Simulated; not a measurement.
# Tl2Se4Al2, a composed functional: a self-consistent calculation at fixed positions

Program: an electronic-structure code (development build), plane waves with its own PAW datasets. The cell is disordered. It was generated, and needn't be a real material.

## Input

Lengths are in Å, energies in eV and positions fractional. Keys for the starting density, mixing and convergence are left out.

```yaml
crystal:
  lattice:
    - [6.85824, -0.185877, -0.929574]
    - [0.621113, 5.428334, -0.557735]
    - [1.320391, 0.625525, 6.151375]
  atoms:
    - { symbol: Tl, position: [0.119844, 0.938532, 0.551216] }
    - { symbol: Tl, position: [0.294196, 0.953311, 0.035823] }
    - { symbol: Se, position: [0.660631, 0.806672, 0.646486] }
    - { symbol: Se, position: [0.745898, 0.296867, 0.435711] }
    - { symbol: Se, position: [0.135748, 0.462336, 0.260408] }
    - { symbol: Se, position: [0.360413, 0.432057, 0.686564] }
    - { symbol: Al, position: [0.725722, 0.763281, 0.164901] }
    - { symbol: Al, position: [0.936703, 0.400465, 0.845218] }
kpoints:
  mp_grid: { grid: [3, 4, 3], shift: [0.5, 0.5, 0.0] }
magnetization:
  spin_polarized: false
scf:
  occupations: { method: fermi_dirac, width: 0.0576 }
  lower_state_search: "off"
hamiltonian:
  pseudopotentials: { kind: paw }
  xc: { exchange: r2scan, correlation: pbe }
basis:
  ecutwfc: 500
```

## Result

- Free energy: -45901.6325 eV per cell, -5737.7041 eV per atom (its zero depends on the PAW datasets)
- Energy extrapolated to zero smearing: -45901.6011 eV per cell
- Valence electrons: 96
- k-points at the start of the run: 18
- Spin: not polarised

Electrons near each atom are the smooth valence density's integral over a sphere (radii in Å: Tl 1.40, Se 1.40, Al 1.40). The spheres may overlap, only waves up to 11 Å⁻¹ are summed, and the values aren't ionic charges.

| Atom | Electrons |
|---|---|
| Tl 1 | 11.17 |
| Tl 2 | 11.14 |
| Se 3 | 14.76 |
| Se 4 | 14.71 |
| Se 5 | 14.79 |
| Se 6 | 14.74 |
| Al 7 | 1.53 |
| Al 8 | 1.53 |

Long-wave Fourier components of the smooth valence density, as its integral over the cell times exp(-iG·r), in electrons:

| h k l | d, Å | Re | Im |
|---|---|---|---|
| 1 0 0 | 6.872 | -1.25 | -10.9 |
| 0 0 1 | 6.305 | -26.3 | 5.71 |
| 0 1 0 | 5.464 | -7.29 | -1.78 |
| 1 0 1 | 4.821 | -4.98 | -34.9 |
| 1 1 0 | 4.496 | -0.56 | 0.22 |
| 1 0 -1 | 4.488 | 2.33 | 1.99 |
| 0 1 1 | 4.161 | -5.49 | 12.4 |
| 0 1 -1 | 4.098 | 17.5 | -0.97 |
| 1 -1 0 | 4.087 | 0.16 | 7.96 |
| 1 1 1 | 3.768 | -15.8 | -4.77 |
| 1 1 -1 | 3.562 | -8.37 | -7.52 |
| 1 -1 1 | 3.479 | -7.61 | 21.9 |
| 2 0 0 | 3.436 | -26.9 | -14.7 |
| 1 -1 -1 | 3.382 | -2.64 | -30.4 |

This state isn't known to be the ground state.
